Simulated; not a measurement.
# TmBa2, a composed functional: a self-consistent calculation at fixed positions

Program: an electronic-structure code (development build), plane waves with its own PAW datasets. The cell is a known structure type with other elements put in, at an estimated volume. It was generated, and needn't be a real material.

## Input

Lengths are in Å, energies in eV and positions fractional. Keys for the starting density, mixing and convergence are left out.

```yaml
crystal:
  lattice:
    - [0.0, 3.56001, 3.56001]
    - [3.56001, 0.0, 3.56001]
    - [3.56001, 3.56001, 0.0]
  atoms:
    - { symbol: Tm, position: [0.0, 0.0, 0.0] }
    - { symbol: Ba, position: [0.25, 0.25, 0.25] }
    - { symbol: Ba, position: [0.75, 0.75, 0.75] }
kpoints:
  mp_grid: { grid: [3, 3, 3], shift: [0, 0, 0] }
magnetization:
  spin_polarized: false
scf:
  occupations: { method: cold, width: 0.0282 }
hamiltonian:
  pseudopotentials: { kind: paw }
  xc: { exchange: pbe, correlation: pbe, exx: { coeff: 0.347 } }
basis:
  ecutwfc: 420
```

## Result

The hybrid ran on the mesh above. Its free energy and density were then corrected to a 5×5×5 mesh, by adding the change that a PBE run showed between the two meshes.

- Free energy: -24808.8465 eV per cell, -8269.6155 eV per atom (its zero depends on the PAW datasets)
- Valence electrons: 43
- Spin: not polarised

Electrons near each atom are the smooth valence density's integral over a sphere (radii in Å: Tm 1.40, Ba 1.40). The spheres may overlap, only waves up to 11 Å⁻¹ are summed, and the values aren't ionic charges.

| Atom | Electrons |
|---|---|
| Tm 1 | 21.17 |
| Ba 2 | 7.67 |
| Ba 3 | 7.67 |

Long-wave Fourier components of the smooth valence density, as its integral over the cell times exp(-iG·r), in electrons:

| h k l | d, Å | Re | Im |
|---|---|---|---|
| 0 0 1 | 4.111 | 18.1 | 0.00 |
| 0 1 0 | 4.111 | 18.1 | 0.00 |
| 1 0 0 | 4.111 | 18.1 | 0.00 |
| 1 1 1 | 4.111 | 18.1 | 0.00 |
| 0 1 1 | 3.560 | 8.32 | 0.00 |
| 1 0 1 | 3.560 | 8.33 | 0.00 |
| 1 1 0 | 3.560 | 8.33 | 0.00 |
| 0 1 -1 | 2.517 | 18.5 | 0.00 |
| 1 0 -1 | 2.517 | 18.5 | 0.00 |
| 1 1 2 | 2.517 | 18.5 | 0.00 |
| 1 2 1 | 2.517 | 18.5 | 0.00 |
| 1 -1 0 | 2.517 | 18.5 | 0.00 |
| 2 1 1 | 2.517 | 18.5 | 0.00 |
| 0 1 2 | 2.147 | 12.3 | 0.00 |

This state isn't known to be the ground state.
